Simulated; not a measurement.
# LiRhF6Y2Ir4, PBE: a self-consistent calculation at fixed positions

Program: an electronic-structure code (development build), plane waves with its own PAW datasets. The cell is a stack of two films. It was generated, and needn't be a real material.

## Input

Lengths are in Å, energies in eV and positions fractional. Keys for the starting density, mixing and convergence are left out.

```yaml
crystal:
  lattice:
    - [5.245864, -0.030864, 0.026023]
    - [2.649659, -4.516186, 0.039295]
    - [0.047518, -0.055416, 9.574436]
  atoms:
    - { symbol: Li, position: [0.886538, 0.847149, 0.396836] }
    - { symbol: Rh, position: [0.552612, 0.534725, 0.170119] }
    - { symbol: F, position: [0.515026, 0.886072, 0.049574] }
    - { symbol: F, position: [0.858387, 0.230354, 0.0754] }
    - { symbol: F, position: [0.275086, 0.504619, 0.061936] }
    - { symbol: F, position: [0.558596, 0.270757, 0.282029] }
    - { symbol: F, position: [0.237425, 0.820484, 0.274554] }
    - { symbol: F, position: [0.826447, 0.583533, 0.288088] }
    - { symbol: "Y", position: [0.592753, 0.66882, 0.58451] }
    - { symbol: "Y", position: [0.941869, 0.982269, 0.700516] }
    - { symbol: Ir, position: [0.402827, 0.516276, 0.88019] }
    - { symbol: Ir, position: [0.224588, 0.363387, 0.64491] }
    - { symbol: Ir, position: [0.941568, 0.483466, 0.886695] }
    - { symbol: Ir, position: [0.428699, 0.990137, 0.888068] }
kpoints:
  mp_grid: { grid: [4, 4, 2], shift: [0.5, 0.0, 0.5] }
magnetization:
  spin_polarized: false
scf:
  occupations: { method: fermi_dirac }
  lower_state_search: "off"
hamiltonian:
  pseudopotentials: { kind: paw }
  xc: pbe
basis:
  ecutwfc: 420
```

## Result

- Free energy: -66887.8686 eV per cell, -4777.7049 eV per atom (its zero depends on the PAW datasets)
- Energy extrapolated to zero smearing: -66887.6859 eV per cell
- Valence electrons: 152
- k-points at the start of the run: 16
- Spin: not polarised

Electrons near each atom are the smooth valence density's integral over a sphere (radii in Å: Li 1.40, Rh 1.40, F 0.96, Y 1.40, Ir 1.40). The spheres may overlap, only waves up to 11 Å⁻¹ are summed, and the values aren't ionic charges.

| Atom | Electrons |
|---|---|
| Li 1 | 2.93 |
| Rh 2 | 17.80 |
| F 3 | 7.06 |
| F 4 | 6.76 |
| F 5 | 6.86 |
| F 6 | 6.82 |
| F 7 | 6.74 |
| F 8 | 6.71 |
| Y 9 | 8.88 |
| Y 10 | 8.96 |
| Ir 11 | 16.36 |
| Ir 12 | 15.91 |
| Ir 13 | 16.03 |
| Ir 14 | 17.11 |

Long-wave Fourier components of the smooth valence density, as its integral over the cell times exp(-iG·r), in electrons:

| h k l | d, Å | Re | Im |
|---|---|---|---|
| 0 0 1 | 9.574 | 34.9 | 15.4 |
| 0 0 2 | 4.787 | -12.5 | 0.46 |
| 1 1 0 | 4.555 | -0.73 | -8.69 |
| 1 0 0 | 4.509 | -23.9 | -8.23 |
| 0 1 0 | 4.500 | -34.0 | 3.40 |
| 1 1 1 | 4.136 | -3.49 | -33.3 |
| 0 1 1 | 4.091 | -1.98 | 2.89 |
| 1 1 -1 | 4.091 | 8.89 | 14.7 |
| 1 0 1 | 4.083 | 1.52 | 7.62 |
| 1 0 -1 | 4.075 | -32.1 | -13.5 |
| 0 1 -1 | 4.055 | -17.0 | -4.75 |
| 1 1 2 | 3.324 | -13.5 | -17.2 |
| 0 1 2 | 3.298 | -2.18 | 5.19 |
| 1 0 2 | 3.287 | -1.52 | 0.06 |

This state isn't known to be the ground state.
